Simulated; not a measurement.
# ZnTe, PBE: a self-consistent calculation at fixed positions

Program: an electronic-structure code (development build), plane waves with its own PAW datasets. The cell is a known structure type with other elements put in, at an estimated volume. It was generated, and needn't be a real material.

## Input

Lengths are in Å, energies in eV and positions fractional. Keys for the starting density, mixing and convergence are left out.

```yaml
crystal:
  lattice:
    - [0.0, 3.027176, 3.027176]
    - [3.027176, 0.0, 3.027176]
    - [3.027176, 3.027176, 0.0]
  atoms:
    - { symbol: Zn, position: [0.0, 0.0, 0.0] }
    - { symbol: Te, position: [0.25, 0.25, 0.25] }
kpoints:
  mp_grid: { grid: [5, 5, 5], shift: [0.0, 0.0, 0.0] }
magnetization:
  spin_polarized: false
scf:
  occupations: { method: tetrahedron }
  lower_state_search: "off"
hamiltonian:
  pseudopotentials: { kind: paw }
  xc: pbe
basis:
  ecutwfc: 420
```

## Result

- Free energy: -10299.8669 eV per cell, -5149.9334 eV per atom (its zero depends on the PAW datasets)
- Valence electrons: 28
- k-points at the start of the run: 10
- Spin: not polarised

Electrons near each atom are the smooth valence density's integral over a sphere (radii in Å: Zn 1.40, Te 1.40). The spheres may overlap, only waves up to 11 Å⁻¹ are summed, and the values aren't ionic charges.

| Atom | Electrons |
|---|---|
| Zn 1 | 11.30 |
| Te 2 | 14.28 |

Long-wave Fourier components of the smooth valence density, as its integral over the cell times exp(-iG·r), in electrons:

| h k l | d, Å | Re | Im |
|---|---|---|---|
| 0 0 1 | 3.495 | 9.08 | -10.6 |
| 0 1 0 | 3.495 | 9.08 | -10.6 |
| 1 0 0 | 3.495 | 9.08 | -10.6 |
| 1 1 1 | 3.495 | 9.08 | 10.6 |
| 0 1 1 | 3.027 | -1.03 | 0.00 |
| 1 0 1 | 3.027 | -1.03 | 0.00 |
| 1 1 0 | 3.027 | -1.03 | 0.00 |
| 1 2 1 | 2.140 | 13.3 | 0.00 |
| 2 1 1 | 2.140 | 13.3 | 0.00 |
| 0 1 -1 | 2.140 | 13.3 | 0.00 |
| 1 0 -1 | 2.140 | 13.3 | 0.00 |
| 1 1 2 | 2.140 | 13.3 | 0.00 |
| 1 -1 0 | 2.140 | 13.3 | 0.00 |
| 0 1 2 | 1.825 | 5.86 | 5.21 |

This state isn't known to be the ground state.
